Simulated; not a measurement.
# O2La2S, r2SCAN: a self-consistent calculation at fixed positions

Program: an electronic-structure code (development build), plane waves with its own PAW datasets. The cell is disordered. It was generated, and needn't be a real material.

## Input

Lengths are in Å, energies in eV and positions fractional. Keys for the starting density, mixing and convergence are left out.

```yaml
crystal:
  lattice:
    - [4.947497, 0.239424, 0.298578]
    - [-1.01046, 5.121841, 0.522299]
    - [0.446011, -0.56432, 4.224336]
  atoms:
    - { symbol: O, position: [0.02767, 0.343809, 0.816989] }
    - { symbol: O, position: [0.176694, 0.422403, 0.281176] }
    - { symbol: La, position: [0.400128, 0.941147, 0.163314] }
    - { symbol: La, position: [0.566194, 0.451416, 0.641804] }
    - { symbol: S, position: [0.068149, 0.735054, 0.711499] }
kpoints:
  mp_grid: { grid: [4, 4, 4], shift: [0.0, 0.5, 0.5] }
magnetization:
  spin_polarized: false
scf:
  occupations: { method: gaussian, width: 0.0411 }
  lower_state_search: "off"
hamiltonian:
  pseudopotentials: { kind: paw }
  xc: r2scan
basis:
  ecutwfc: 500
```

## Result

- Free energy: -14571.7448 eV per cell, -2914.3490 eV per atom (its zero depends on the PAW datasets)
- Energy extrapolated to zero smearing: -14571.7441 eV per cell
- Valence electrons: 40
- k-points at the start of the run: 32
- Spin: not polarised

Electrons near each atom are the smooth valence density's integral over a sphere (radii in Å: O 0.95, La 1.40, S 1.32). The spheres may overlap, only waves up to 11 Å⁻¹ are summed, and the values aren't ionic charges.

| Atom | Electrons |
|---|---|
| O 1 | 5.44 |
| O 2 | 5.46 |
| La 3 | 8.22 |
| La 4 | 8.23 |
| S 5 | 5.36 |

Long-wave Fourier components of the smooth valence density, as the integral over the cell of the density times exp(-iG·r), in electrons:

| h k l | d, Å | Re | Im |
|---|---|---|---|
| 0 1 0 | 5.194 | -8.55 | -2.18 |
| 1 0 0 | 4.857 | -0.26 | -9.13 |
| 0 0 1 | 4.230 | -0.60 | 3.17 |
| 1 -1 0 | 3.809 | -4.87 | 1.54 |
| 1 0 1 | 3.460 | -4.69 | 2.96 |
| 1 1 0 | 3.334 | -3.98 | -2.28 |
| 0 1 -1 | 3.328 | 3.86 | 5.44 |
| 0 1 1 | 3.234 | 5.56 | -5.45 |
| 1 -1 1 | 3.051 | -0.29 | 5.21 |
| 1 0 -1 | 2.975 | 7.10 | -5.62 |
| 1 1 1 | 2.734 | -2.55 | 2.23 |
| 1 -1 -1 | 2.652 | -6.91 | 0.09 |
| 0 2 0 | 2.597 | 3.37 | 10.6 |
| 1 1 -1 | 2.516 | -4.67 | -7.80 |

This state isn't known to be the ground state.
